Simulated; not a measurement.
# PbSc, a composed functional: a self-consistent calculation at fixed positions

Program: an electronic-structure code (development build), plane waves with its own PAW datasets. The cell is a known structure type with other elements put in, at an estimated volume, with no exact symmetry. It was generated, and needn't be a real material.

## Input

Lengths are in Å, energies in eV and positions fractional. Keys for the starting density, mixing and convergence are left out.

```yaml
crystal:
  lattice:
    - [3.5906399, 0.01404227, 0.0200916]
    - [0.01404227, 3.89891965, 0.04423707]
    - [0.0200916, 0.04423707, 3.69158252]
  atoms:
    - { symbol: Pb, position: [0.072535, 0.898383, 0.041889] }
    - { symbol: Sc, position: [0.502489, 0.432647, 0.511283] }
kpoints:
  mp_grid: { grid: [5, 5, 5], shift: [0.0, 0.5, 0.0] }
magnetization:
  spin_polarized: false
scf:
  occupations: { method: fermi_dirac }
  lower_state_search: "off"
hamiltonian:
  pseudopotentials: { kind: paw }
  xc: { exchange: { b88: 0.63, slater: 0.37 }, correlation: vwn5 }
basis:
  ecutwfc: 420
```

## Result

- Free energy: -14019.7162 eV per cell, -7009.8581 eV per atom (its zero depends on the PAW datasets)
- Energy extrapolated to zero smearing: -14019.6737 eV per cell
- Valence electrons: 25
- k-points at the start of the run: 63
- Spin: not polarised

Electrons near each atom are the smooth valence density's integral over a sphere (radii in Å: Pb 1.40, Sc 1.40). The spheres may overlap, only waves up to 11 Å⁻¹ are summed, and the values aren't ionic charges.

| Atom | Electrons |
|---|---|
| Pb 1 | 12.19 |
| Sc 2 | 9.45 |

Long-wave Fourier components of the smooth valence density, as its integral over the cell times exp(-iG·r), in electrons:

| h k l | d, Å | Re | Im |
|---|---|---|---|
| 0 1 0 | 3.898 | 0.63 | 2.52 |
| 0 0 1 | 3.691 | 1.45 | -1.86 |
| 1 0 0 | 3.590 | 0.79 | -3.85 |
| 0 1 1 | 2.712 | 11.6 | 4.44 |
| 1 1 0 | 2.651 | 11.6 | 3.42 |
| 0 1 -1 | 2.649 | 8.99 | 7.73 |
| 1 -1 0 | 2.631 | 8.03 | -8.07 |
| 1 0 1 | 2.588 | 10.2 | -4.61 |
| 1 0 -1 | 2.560 | 11.5 | -0.88 |
| 1 1 1 | 2.178 | 0.50 | -1.91 |
| 1 -1 -1 | 2.150 | -1.04 | -1.87 |
| 1 -1 1 | 2.135 | -2.94 | -2.36 |
| 1 1 -1 | 2.129 | 0.22 | -0.06 |
| 0 2 0 | 1.949 | 3.79 | 6.79 |

This state isn't known to be the ground state.
